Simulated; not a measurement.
# GdB2Ru3, PBE0: a self-consistent calculation at fixed positions

Program: an electronic-structure code (development build), plane waves with its own PAW datasets. The cell matches entry 4331424 of the Crystallography Open Database, at 1.050 times its volume per atom.

## Input

Lengths are in Å, energies in eV and positions fractional. Keys for the starting density, mixing and convergence are left out.

```yaml
crystal:
  lattice:
    - [5.582644, 0.0, 0.0]
    - [-2.791322, 4.834714, 0.0]
    - [0.0, 0.0, 3.073351]
  atoms:
    - { symbol: Gd, position: [0.0, 0.0, 0.0] }
    - { symbol: B, position: [0.3333, 0.6667, 0.0] }
    - { symbol: B, position: [0.6666, 0.3333, 0.0] }
    - { symbol: Ru, position: [0.5, 0.0, 0.5] }
    - { symbol: Ru, position: [0.5, 0.5, 0.5] }
    - { symbol: Ru, position: [0.0, 0.5, 0.5] }
kpoints:
  mp_grid: { grid: [2, 2, 4], shift: [0, 0, 0] }
magnetization:
  spin_polarized: false
scf:
  occupations: { method: cold, width: 0.0668 }
hamiltonian:
  pseudopotentials: { kind: paw }
  xc: pbe0
basis:
  ecutwfc: 420
```

## Result

The hybrid ran on the mesh above. Its free energy and density were then corrected to a 4×4×6 mesh, by adding the change that a PBE run showed between the two meshes.

- Free energy: -27277.6841 eV per cell, -4546.2807 eV per atom (its zero depends on the PAW datasets)
- Valence electrons: 72
- Spin: not polarised

Electrons near each atom are the smooth valence density's integral over a sphere (radii in Å: Gd 1.40, B 1.15, Ru 1.40). The spheres may overlap, only waves up to 11 Å⁻¹ are summed, and the values aren't ionic charges.

| Atom | Electrons |
|---|---|
| Gd 1 | 15.88 |
| B 2 | 3.00 |
| B 3 | 3.00 |
| Ru 4 | 15.41 |
| Ru 5 | 15.40 |
| Ru 6 | 15.40 |

Long-wave Fourier components of the smooth valence density, as its integral over the cell times exp(-iG·r), in electrons:

| h k l | d, Å | Re | Im |
|---|---|---|---|
| 0 1 0 | 4.835 | -1.02 | 0.00 |
| 1 0 0 | 4.835 | -1.05 | 0.00 |
| 1 -1 0 | 4.835 | -1.05 | 0.00 |
| 0 0 1 | 3.073 | -16.0 | 0.00 |
| 1 1 0 | 2.791 | 3.06 | 0.00 |
| 1 -2 0 | 2.791 | 3.06 | 0.00 |
| 2 -1 0 | 2.791 | 3.07 | 0.00 |
| 0 1 1 | 2.594 | 16.5 | 0.00 |
| 0 1 -1 | 2.594 | 16.5 | 0.00 |
| 1 0 1 | 2.594 | 16.5 | 0.00 |
| 1 0 -1 | 2.594 | 16.5 | 0.00 |
| 1 -1 1 | 2.594 | 16.5 | 0.00 |
| 1 -1 -1 | 2.594 | 16.5 | 0.00 |
| 0 2 0 | 2.417 | 30.3 | 0.00 |

A later search on this cell and these settings reached a lower state, so the state above isn't the ground state.
